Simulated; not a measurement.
# Co16P15, r2SCAN +U: a self-consistent calculation at fixed positions

Program: an electronic-structure code (development build), plane waves with its own PAW datasets. The cell is a crystal's, with a point defect. It was generated, and needn't be a real material.

## Input

Lengths are in Å, energies in eV and positions fractional. Keys for the starting density, mixing and convergence are left out.

```yaml
crystal:
  lattice:
    - [5.724753, 5.107706, -3.262683]
    - [0.017, 5.088843, 3.262509]
    - [5.632999, -5.038351, 3.213404]
  atoms:
    - { symbol: Co, position: [0.034978, 0.154358, 0.173095] }
    - { symbol: Co, position: [0.512659, 0.155002, 0.676783] }
    - { symbol: Co, position: [0.24881, 0.610474, 0.894471] }
    - { symbol: Co, position: [0.753464, 0.661521, 0.399032] }
    - { symbol: Co, position: [0.235946, 0.349287, 0.606004] }
    - { symbol: Co, position: [0.70592, 0.346096, 0.083929] }
    - { symbol: Co, position: [0.417038, 0.886657, 0.342174] }
    - { symbol: Co, position: [0.983709, 0.821793, 0.843232] }
    - { symbol: Co, position: [0.286602, 0.585213, 0.395197] }
    - { symbol: Co, position: [0.067072, 0.104626, 0.667827] }
    - { symbol: Co, position: [0.799495, 0.660025, 0.926771] }
    - { symbol: Co, position: [0.542031, 0.138091, 0.177765] }
    - { symbol: Co, position: [0.440907, 0.902245, 0.840407] }
    - { symbol: Co, position: [0.231401, 0.356421, 0.081747] }
    - { symbol: Co, position: [0.987073, 0.879478, 0.344845] }
    - { symbol: Co, position: [0.700702, 0.411928, 0.580288] }
    - { symbol: P, position: [0.28397, 0.204277, 0.280138] }
    - { symbol: P, position: [0.016075, 0.688297, 0.537407] }
    - { symbol: P, position: [0.785034, 0.214606, 0.80239] }
    - { symbol: P, position: [0.496815, 0.70701, 0.024211] }
    - { symbol: P, position: [0.474651, 0.280599, 0.977744] }
    - { symbol: P, position: [0.227485, 0.822518, 0.200643] }
    - { symbol: P, position: [0.997482, 0.309084, 0.453486] }
    - { symbol: P, position: [0.420472, 0.53128, 0.647431] }
    - { symbol: P, position: [0.172843, 0.033972, 0.909633] }
    - { symbol: P, position: [0.963804, 0.510497, 0.161176] }
    - { symbol: P, position: [0.674229, 0.047834, 0.410312] }
    - { symbol: P, position: [0.300351, 0.981495, 0.610772] }
    - { symbol: P, position: [0.067912, 0.46977, 0.841575] }
    - { symbol: P, position: [0.832661, 0.959115, 0.09872] }
    - { symbol: P, position: [0.580986, 0.48405, 0.364151] }
kpoints:
  mp_grid: { grid: [3, 4, 3], shift: [0.0, 0.0, 0.0] }
magnetization:
  spin_polarized: false
scf:
  occupations: { method: fermi_dirac }
  lower_state_search: "off"
hamiltonian:
  pseudopotentials: { kind: paw }
  xc: r2scan
  hubbard:
    projectors: all-electron-ortho-atomic
    sites: [{ species: Co, l: d, u_eff: 2.51 }]
basis:
  ecutwfc: 500
```

## Result

- Free energy: -93467.0851 eV per cell, -3015.0673 eV per atom (its zero depends on the PAW datasets)
- Energy extrapolated to zero smearing: -93466.8465 eV per cell
- Valence electrons: 347
- k-points at the start of the run: 19
- Spin: not polarised

Electrons near each atom are the smooth valence density's integral over a sphere (radii in Å: Co 1.39, P 1.39). The spheres may overlap, only waves up to 11 Å⁻¹ are summed, and the values aren't ionic charges.

| Atom | Electrons |
|---|---|
| Co 1 | 17.84 |
| Co 2 | 17.12 |
| Co 3 | 17.71 |
| Co 4 | 17.29 |
| Co 5 | 17.77 |
| Co 6 | 17.29 |
| Co 7 | 17.62 |
| Co 8 | 17.54 |
| Co 9 | 17.29 |
| Co 10 | 17.74 |
| Co 11 | 17.22 |
| Co 12 | 17.60 |
| Co 13 | 17.43 |
| Co 14 | 17.85 |
| Co 15 | 17.25 |
| Co 16 | 17.19 |
| P 17 | 5.58 |
| P 18 | 4.94 |
| P 19 | 4.58 |
| P 20 | 4.81 |
| P 21 | 5.44 |
| P 22 | 5.44 |
| P 23 | 4.97 |
| P 24 | 5.12 |
| P 25 | 5.20 |
| P 26 | 5.02 |
| P 27 | 4.85 |
| P 28 | 5.78 |
| P 29 | 5.92 |
| P 30 | 5.22 |
| P 31 | 5.48 |

Eigenvalues of the Hubbard occupation matrices (for one spin):

- Co 1 3d: 0.68 0.75 0.80 0.88 0.93
- Co 2 3d: 0.64 0.72 0.83 0.88 0.93
- Co 3 3d: 0.66 0.76 0.80 0.86 0.95
- Co 4 3d: 0.71 0.74 0.81 0.85 0.93
- Co 5 3d: 0.69 0.74 0.80 0.87 0.94
- Co 6 3d: 0.61 0.72 0.82 0.92 0.95
- Co 7 3d: 0.67 0.73 0.81 0.90 0.93
- Co 8 3d: 0.61 0.72 0.86 0.90 0.94
- Co 9 3d: 0.64 0.74 0.81 0.89 0.94
- Co 10 3d: 0.68 0.74 0.81 0.90 0.92
- Co 11 3d: 0.64 0.70 0.85 0.91 0.93
- Co 12 3d: 0.69 0.72 0.80 0.90 0.93
- Co 13 3d: 0.68 0.71 0.81 0.90 0.93
- Co 14 3d: 0.67 0.74 0.81 0.90 0.92
- Co 15 3d: 0.65 0.73 0.80 0.89 0.95
- Co 16 3d: 0.64 0.70 0.82 0.92 0.94

Long-wave Fourier components of the smooth valence density, as its integral over the cell times exp(-iG·r), in electrons:

| h k l | d, Å | Re | Im |
|---|---|---|---|
| 1 0 0 | 7.930 | -0.35 | -23.6 |
| 0 0 1 | 7.819 | 3.25 | -4.74 |
| 1 0 1 | 5.678 | 17.5 | 5.10 |
| 0 1 0 | 5.488 | -1.32 | -9.25 |
| 1 0 -1 | 5.463 | -3.46 | 0.84 |
| 1 1 0 | 5.334 | -4.49 | 9.19 |
| 0 1 -1 | 5.304 | 3.32 | 2.19 |
| 1 1 -1 | 5.081 | -0.77 | 17.1 |
| 1 -1 0 | 3.982 | 7.45 | -22.0 |
| 0 1 1 | 3.966 | -0.83 | -3.82 |
| 2 0 0 | 3.965 | -6.60 | -4.93 |
| 1 -1 1 | 3.948 | -1.70 | 0.85 |
| 1 1 1 | 3.945 | -11.3 | 4.82 |
| 0 0 2 | 3.910 | -6.90 | 8.95 |

This state isn't known to be the ground state.
